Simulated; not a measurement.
# InCdLi2, PBE with spin-orbit coupling: a self-consistent calculation at fixed positions

Program: an electronic-structure code (development build), plane waves with its own PAW datasets. The cell is a known structure type with other elements put in, then strained and with its atoms displaced. It was generated, and needn't be a real material.

## Input

Lengths are in Å, energies in eV and positions fractional. Keys for the starting density, mixing and convergence are left out.

```yaml
crystal:
  lattice:
    - [-0.049002, 3.279615, 3.219962]
    - [3.247448, -0.060578, 3.231538]
    - [3.293105, 3.33685, -0.106236]
  atoms:
    - { symbol: In, position: [0.51565, 0.509809, 0.51296] }
    - { symbol: Cd, position: [0.00891, 0.003475, 0.035021] }
    - { symbol: Li, position: [0.220265, 0.309258, 0.213456] }
    - { symbol: Li, position: [0.760044, 0.73984, 0.723344] }
kpoints:
  mp_grid: { grid: [5, 5, 5], shift: [0.5, 0.0, 0.5] }
magnetization:
  noncollinear: true
  spin_orbit: true
scf:
  occupations: { method: fermi_dirac }
hamiltonian:
  pseudopotentials: { kind: paw_fr }
  xc: pbe
basis:
  ecutwfc: 420
```

## Result

- Free energy: -14267.1212 eV per cell, -3566.7803 eV per atom (its zero depends on the PAW datasets)
- Energy extrapolated to zero smearing: -14267.0930 eV per cell
- Valence electrons: 39
- k-points at the start of the run: 63
- Spin: spinor wavefunctions, with every site's spin moment under 0.01 μB

Electrons near each atom are the smooth valence density's integral over a sphere (radii in Å: In 1.40, Cd 1.40, Li 1.40). The spheres may overlap, only waves up to 11 Å⁻¹ are summed, and the values aren't ionic charges.

| Atom | Electrons |
|---|---|
| In 1 | 11.48 |
| Cd 2 | 18.76 |
| Li 3 | 2.87 |
| Li 4 | 2.85 |

Long-wave Fourier components of the smooth valence density, as its integral over the cell times exp(-iG·r), in electrons:

| h k l | d, Å | Re | Im |
|---|---|---|---|
| 0 0 1 | 3.895 | 6.17 | -2.63 |
| 0 1 0 | 3.823 | 5.44 | 0.37 |
| 1 0 0 | 3.807 | 6.92 | 0.06 |
| 1 1 1 | 3.731 | 6.17 | -2.31 |
| 1 0 1 | 3.337 | 18.2 | -6.44 |
| 0 1 1 | 3.294 | 18.1 | -4.77 |
| 1 1 0 | 3.276 | 18.3 | -2.05 |
| 0 1 -1 | 2.381 | 19.8 | 1.23 |
| 1 0 -1 | 2.357 | 19.9 | 1.27 |
| 1 -1 0 | 2.346 | 19.7 | 0.05 |
| 1 1 2 | 2.342 | 18.0 | -6.32 |
| 2 1 1 | 2.297 | 18.5 | -5.09 |
| 1 2 1 | 2.290 | 18.6 | -5.20 |
| 1 0 2 | 2.031 | 3.09 | -3.47 |

This state isn't known to be the ground state.
